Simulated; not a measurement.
# Ir4Ru4Ge4, a composed functional +U: a self-consistent calculation at fixed positions

Program: an electronic-structure code (development build), plane waves with its own PAW datasets. The cell is a known structure type with other elements put in, at an estimated volume. It was generated, and needn't be a real material.

## Input

Lengths are in Å, energies in eV and positions fractional. Keys for the starting density, mixing and convergence are left out.

```yaml
crystal:
  lattice:
    - [6.579188, 0.0, 0.0]
    - [0.0, 4.137649, 0.0]
    - [0.0, 0.0, 7.055215]
  atoms:
    - { symbol: Ir, position: [0.00194, 0.25, 0.68763] }
    - { symbol: Ir, position: [0.49806, 0.75, 0.18763] }
    - { symbol: Ir, position: [0.50194, 0.25, 0.81237] }
    - { symbol: Ir, position: [0.99806, 0.75, 0.31237] }
    - { symbol: Ru, position: [0.34605, 0.25, 0.44589] }
    - { symbol: Ru, position: [0.15395, 0.75, 0.94589] }
    - { symbol: Ru, position: [0.84605, 0.25, 0.05411] }
    - { symbol: Ru, position: [0.65395, 0.75, 0.55411] }
    - { symbol: Ge, position: [0.21043, 0.25, 0.11862] }
    - { symbol: Ge, position: [0.28957, 0.75, 0.61862] }
    - { symbol: Ge, position: [0.71043, 0.25, 0.38138] }
    - { symbol: Ge, position: [0.78957, 0.75, 0.88138] }
kpoints:
  mp_grid: { grid: [3, 4, 3], shift: [0.0, 0.5, 0.0] }
magnetization:
  spin_polarized: false
scf:
  occupations: { method: gaussian, width: 0.1676 }
  lower_state_search: "off"
hamiltonian:
  pseudopotentials: { kind: paw }
  xc: { exchange: r2scan, correlation: pbe }
  hubbard:
    projectors: all-electron-ortho-atomic
    sites: [{ species: Ru, l: d, u_eff: 3.86 }]
basis:
  ecutwfc: 500
```

## Result

- Free energy: -88538.8672 eV per cell, -7378.2389 eV per atom (its zero depends on the PAW datasets)
- Energy extrapolated to zero smearing: -88538.7663 eV per cell
- Valence electrons: 188
- k-points at the start of the run: 8
- Spin: not polarised

Electrons near each atom are the smooth valence density's integral over a sphere (radii in Å: Ir 1.40, Ru 1.40, Ge 1.40). The spheres may overlap, only waves up to 11 Å⁻¹ are summed, and the values aren't ionic charges.

| Atom | Electrons |
|---|---|
| Ir 1 | 15.66 |
| Ir 2 | 15.66 |
| Ir 3 | 15.66 |
| Ir 4 | 15.66 |
| Ru 5 | 15.41 |
| Ru 6 | 15.41 |
| Ru 7 | 15.41 |
| Ru 8 | 15.41 |
| Ge 9 | 13.32 |
| Ge 10 | 13.32 |
| Ge 11 | 13.32 |
| Ge 12 | 13.32 |

Eigenvalues of the Hubbard occupation matrices (for one spin):

- Ru 5 4d: 0.60 0.73 0.79 0.81 0.86
- Ru 6 4d: 0.60 0.73 0.79 0.81 0.86
- Ru 7 4d: 0.60 0.73 0.79 0.81 0.86
- Ru 8 4d: 0.60 0.73 0.79 0.81 0.86

Long-wave Fourier components of the smooth valence density, as its integral over the cell times exp(-iG·r), in electrons:

| h k l | d, Å | Re | Im |
|---|---|---|---|
| 1 0 1 | 4.812 | 15.6 | 0.00 |
| 1 0 -1 | 4.812 | 15.6 | 0.00 |
| 0 1 1 | 3.569 | -0.85 | 0.00 |
| 0 1 -1 | 3.569 | 0.85 | 0.00 |
| 0 0 2 | 3.528 | 5.39 | 0.00 |
| 2 0 0 | 3.290 | -7.12 | 0.00 |
| 1 1 1 | 3.137 | 3.46 | 0.00 |
| 1 1 -1 | 3.137 | 3.46 | 0.00 |
| 1 -1 1 | 3.137 | -3.46 | 0.00 |
| 1 -1 -1 | 3.137 | -3.46 | 0.00 |
| 1 0 2 | 3.109 | -17.6 | 0.00 |
| 1 0 -2 | 3.109 | 17.6 | 0.00 |
| 2 0 1 | 2.981 | 0.51 | 0.00 |
| 2 0 -1 | 2.981 | -0.51 | 0.00 |

This state isn't known to be the ground state.
